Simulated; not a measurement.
# Cu4Ir4Bi8, PBE: a self-consistent calculation at fixed positions

Program: an electronic-structure code (development build), plane waves with its own PAW datasets. The cell is a known structure type with other elements put in, at an estimated volume. It was generated, and needn't be a real material.

## Input

Lengths are in Å, energies in eV and positions fractional. Keys for the starting density, mixing and convergence are left out.

```yaml
crystal:
  lattice:
    - [0.0, 4.36669175, 0.0]
    - [4.36669175, 0.0, 0.0]
    - [4.36669276, 4.36669276, -22.05274895]
  atoms:
    - { symbol: Cu, position: [0.75, 0.25, 0.25] }
    - { symbol: Cu, position: [0.75, 0.25, 0.75] }
    - { symbol: Cu, position: [0.25, 0.75, 0.25] }
    - { symbol: Cu, position: [0.25, 0.75, 0.75] }
    - { symbol: Ir, position: [0.1143, 0.1143, 0.3857] }
    - { symbol: Ir, position: [0.1143, 0.1143, 0.8857] }
    - { symbol: Ir, position: [0.8857, 0.8857, 0.1143] }
    - { symbol: Ir, position: [0.8857, 0.8857, 0.6143] }
    - { symbol: Bi, position: [0.3265, 0.3265, 0.1735] }
    - { symbol: Bi, position: [0.3265, 0.3265, 0.6735] }
    - { symbol: Bi, position: [0.6735, 0.6735, 0.3265] }
    - { symbol: Bi, position: [0.6735, 0.6735, 0.8265] }
    - { symbol: Bi, position: [0.5, 0.0, 0.0] }
    - { symbol: Bi, position: [0.5, 0.0, 0.5] }
    - { symbol: Bi, position: [0.0, 0.5, 0.0] }
    - { symbol: Bi, position: [0.0, 0.5, 0.5] }
kpoints:
  mp_grid: { grid: [4, 4, 1], shift: [0.0, 0.0, 0.5] }
magnetization:
  spin_polarized: true
  magnetic_field: -399.99
scf:
  occupations: { method: fermi_dirac, width: 0.0751 }
hamiltonian:
  pseudopotentials: { kind: paw }
  xc: pbe
basis:
  ecutwfc: 420
```

## Result

- Free energy: -173400.2397 eV per cell, -10837.5150 eV per atom (its zero depends on the PAW datasets)
- Energy extrapolated to zero smearing: -173400.1129 eV per cell
- Valence electrons: 264
- k-points at the start of the run: 7
- Spin: collinear

Electrons near each atom are the smooth valence density's integral over a sphere (radii in Å: Cu 1.40, Ir 1.40, Bi 1.40). The spheres may overlap, only waves up to 11 Å⁻¹ are summed, and the values aren't ionic charges. The spin moments are the program's own, from other spheres that don't overlap.

| Atom | Electrons | Spin moment, μB |
|---|---|---|
| Cu 1 | 18.32 | -0.01 |
| Cu 2 | 18.32 | -0.01 |
| Cu 3 | 18.32 | -0.01 |
| Cu 4 | 18.32 | -0.01 |
| Ir 5 | 15.48 | -0.09 |
| Ir 6 | 15.48 | -0.09 |
| Ir 7 | 15.48 | -0.09 |
| Ir 8 | 15.48 | -0.09 |
| Bi 9 | 12.70 | 0.00 |
| Bi 10 | 12.70 | 0.00 |
| Bi 11 | 12.70 | 0.00 |
| Bi 12 | 12.70 | 0.00 |
| Bi 13 | 12.76 | -0.01 |
| Bi 14 | 12.76 | -0.01 |
| Bi 15 | 12.76 | -0.01 |
| Bi 16 | 12.76 | -0.01 |

Long-wave Fourier components of the smooth valence density, as its integral over the cell times exp(-iG·r), in electrons:

| h k l | d, Å | Re | Im |
|---|---|---|---|
| 0 0 2 | 11.026 | -41.3 | 0.00 |
| 0 0 4 | 5.513 | 45.3 | 0.00 |
| 0 1 2 | 4.284 | 19.5 | 0.00 |
| 1 0 2 | 4.284 | 19.5 | 0.00 |
| 0 1 0 | 4.284 | 19.5 | 0.00 |
| 1 0 0 | 4.284 | 19.5 | 0.00 |
| 1 0 4 | 3.754 | 11.9 | 0.00 |
| 0 1 4 | 3.754 | 11.9 | 0.00 |
| 0 1 -2 | 3.754 | 11.9 | 0.00 |
| 1 0 -2 | 3.754 | 11.9 | 0.00 |
| 0 0 6 | 3.675 | -7.23 | 0.00 |
| 1 0 6 | 3.103 | -58.9 | 0.00 |
| 0 1 6 | 3.103 | -58.9 | 0.00 |
| 0 1 -4 | 3.103 | -58.9 | 0.00 |

This state isn't known to be the ground state.
